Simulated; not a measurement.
# Fe4Nb4Er8, RPBE: a self-consistent calculation at fixed positions

Program: an electronic-structure code (development build), plane waves with its own PAW datasets. The cell is a known structure type with other elements put in, at an estimated volume. It was generated, and needn't be a real material.

## Input

Lengths are in Å, energies in eV and positions fractional. Keys for the starting density, mixing and convergence are left out.

```yaml
crystal:
  lattice:
    - [5.792587, 0.0, 0.0]
    - [0.0, 3.581455, 0.0]
    - [0.0, 0.0, 13.010054]
  atoms:
    - { symbol: Fe, position: [0.02032, 0.25, 0.41459] }
    - { symbol: Fe, position: [0.47968, 0.75, 0.91459] }
    - { symbol: Fe, position: [0.52032, 0.25, 0.08541] }
    - { symbol: Fe, position: [0.97968, 0.75, 0.58541] }
    - { symbol: Nb, position: [0.0151, 0.25, 0.17038] }
    - { symbol: Nb, position: [0.4849, 0.75, 0.67038] }
    - { symbol: Nb, position: [0.5151, 0.25, 0.32962] }
    - { symbol: Nb, position: [0.9849, 0.75, 0.82962] }
    - { symbol: Er, position: [0.19015, 0.25, 0.96408] }
    - { symbol: Er, position: [0.30985, 0.75, 0.46408] }
    - { symbol: Er, position: [0.69015, 0.25, 0.53592] }
    - { symbol: Er, position: [0.80985, 0.75, 0.03592] }
    - { symbol: Er, position: [0.13828, 0.25, 0.69096] }
    - { symbol: Er, position: [0.36172, 0.75, 0.19096] }
    - { symbol: Er, position: [0.63828, 0.25, 0.80904] }
    - { symbol: Er, position: [0.86172, 0.75, 0.30904] }
kpoints:
  mp_grid: { grid: [3, 5, 2], shift: [0.0, 0.5, 0.0] }
magnetization:
  spin_polarized: false
scf:
  occupations: { method: fermi_dirac }
  lower_state_search: "off"
hamiltonian:
  pseudopotentials: { kind: paw }
  xc: rpbe
basis:
  ecutwfc: 420
```

## Result

- Free energy: -132942.6723 eV per cell, -8308.9170 eV per atom (its zero depends on the PAW datasets)
- Energy extrapolated to zero smearing: -132941.1932 eV per cell
- Valence electrons: 292
- k-points at the start of the run: 12
- Spin: not polarised

Electrons near each atom are the smooth valence density's integral over a sphere (radii in Å: Fe 1.40, Nb 1.40, Er 1.40). The spheres may overlap, only waves up to 11 Å⁻¹ are summed, and the values aren't ionic charges.

| Atom | Electrons |
|---|---|
| Fe 1 | 16.08 |
| Fe 2 | 16.08 |
| Fe 3 | 16.08 |
| Fe 4 | 16.08 |
| Nb 5 | 11.69 |
| Nb 6 | 11.69 |
| Nb 7 | 11.69 |
| Nb 8 | 11.69 |
| Er 9 | 20.62 |
| Er 10 | 20.62 |
| Er 11 | 20.62 |
| Er 12 | 20.62 |
| Er 13 | 20.71 |
| Er 14 | 20.71 |
| Er 15 | 20.71 |
| Er 16 | 20.71 |

Long-wave Fourier components of the smooth valence density, as its integral over the cell times exp(-iG·r), in electrons:

| h k l | d, Å | Re | Im |
|---|---|---|---|
| 0 0 2 | 6.505 | 17.0 | 0.00 |
| 1 0 1 | 5.292 | -19.5 | 0.00 |
| 1 0 -1 | 5.292 | -19.5 | 0.00 |
| 1 0 2 | 4.326 | -4.74 | 0.00 |
| 1 0 -2 | 4.326 | 4.74 | 0.00 |
| 1 0 3 | 3.472 | 25.6 | 0.00 |
| 1 0 -3 | 3.472 | 25.6 | 0.00 |
| 0 1 1 | 3.453 | 20.4 | 0.00 |
| 0 1 -1 | 3.453 | -20.4 | 0.00 |
| 0 0 4 | 3.252 | 4.63 | 0.00 |
| 1 1 1 | 2.966 | -32.6 | 0.00 |
| 1 1 -1 | 2.966 | -32.6 | 0.00 |
| 1 -1 1 | 2.966 | 32.6 | 0.00 |
| 1 -1 -1 | 2.966 | 32.6 | 0.00 |

This state isn't known to be the ground state.
